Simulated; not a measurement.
# Mg4Zn4Ag8, r2SCAN: a self-consistent calculation at fixed positions

Program: an electronic-structure code (development build), plane waves with its own PAW datasets. The cell is strained, with displaced atoms. It was generated, and needn't be a real material.

## Input

Lengths are in Å, energies in eV and positions fractional. Keys for the starting density, mixing and convergence are left out.

```yaml
crystal:
  lattice:
    - [-6.436818, 3.238957, 3.230012]
    - [3.217887, -3.208729, 6.428753]
    - [3.208874, 3.213163, 0.006724]
  atoms:
    - { symbol: Mg, position: [0.005128, 0.005115, 0.978812] }
    - { symbol: Mg, position: [0.030247, 0.494643, 0.514247] }
    - { symbol: Mg, position: [0.466114, 0.73968, 0.230195] }
    - { symbol: Mg, position: [0.508675, 0.265396, 0.748562] }
    - { symbol: Zn, position: [0.244973, 0.386868, 0.08824] }
    - { symbol: Zn, position: [0.27014, 0.857377, 0.610336] }
    - { symbol: Zn, position: [0.745946, 0.133047, 0.352017] }
    - { symbol: Zn, position: [0.753164, 0.636868, 0.896237] }
    - { symbol: Ag, position: [0.146439, 0.178507, 0.575909] }
    - { symbol: Ag, position: [0.091479, 0.692665, 0.063688] }
    - { symbol: Ag, position: [0.619888, 0.952884, 0.801227] }
    - { symbol: Ag, position: [0.647813, 0.43751, 0.308694] }
    - { symbol: Ag, position: [0.39144, 0.581955, 0.671978] }
    - { symbol: Ag, position: [0.368375, 0.063115, 0.164653] }
    - { symbol: Ag, position: [0.859228, 0.304576, 0.950428] }
    - { symbol: Ag, position: [0.855009, 0.801214, 0.433105] }
kpoints:
  mp_grid: { grid: [3, 3, 4], shift: [0.5, 0.0, 0.5] }
magnetization:
  spin_polarized: false
scf:
  occupations: { method: fermi_dirac, width: 0.126 }
  lower_state_search: "off"
hamiltonian:
  pseudopotentials: { kind: paw }
  xc: r2scan
basis:
  ecutwfc: 500
```

## Result

- Free energy: -81841.2732 eV per cell, -5115.0796 eV per atom (its zero depends on the PAW datasets)
- Energy extrapolated to zero smearing: -81841.1656 eV per cell
- Valence electrons: 240
- k-points at the start of the run: 18
- Spin: not polarised

Electrons near each atom are the smooth valence density's integral over a sphere (radii in Å: Mg 1.40, Zn 1.40, Ag 1.40). The spheres may overlap, only waves up to 11 Å⁻¹ are summed, and the values aren't ionic charges.

| Atom | Electrons |
|---|---|
| Mg 1 | 9.06 |
| Mg 2 | 9.04 |
| Mg 3 | 9.09 |
| Mg 4 | 9.11 |
| Zn 5 | 11.18 |
| Zn 6 | 11.32 |
| Zn 7 | 11.26 |
| Zn 8 | 11.33 |
| Ag 9 | 18.15 |
| Ag 10 | 18.22 |
| Ag 11 | 18.15 |
| Ag 12 | 18.18 |
| Ag 13 | 18.27 |
| Ag 14 | 18.14 |
| Ag 15 | 18.19 |
| Ag 16 | 18.13 |

Long-wave Fourier components of the smooth valence density, as its integral over the cell times exp(-iG·r), in electrons:

| h k l | d, Å | Re | Im |
|---|---|---|---|
| 0 1 0 | 7.754 | -0.19 | 2.05 |
| 1 0 0 | 7.455 | -2.66 | 2.65 |
| 1 -1 0 | 5.909 | -4.13 | -3.99 |
| 1 1 0 | 4.962 | -0.46 | -2.46 |
| 0 0 1 | 4.347 | 4.72 | 1.16 |
| 1 0 -1 | 4.341 | 0.05 | 7.57 |
| 0 2 0 | 3.877 | -5.77 | -7.22 |
| 1 -1 -1 | 3.875 | 4.64 | -8.82 |
| 0 1 -1 | 3.873 | 0.59 | -7.84 |
| 2 0 0 | 3.727 | -13.3 | 1.94 |
| 0 1 1 | 3.716 | -2.58 | -0.98 |
| 1 -2 0 | 3.713 | -5.05 | -2.23 |
| 1 1 -1 | 3.706 | -5.13 | 3.52 |
| 2 -1 0 | 3.612 | 7.25 | -7.76 |

This state isn't known to be the ground state.
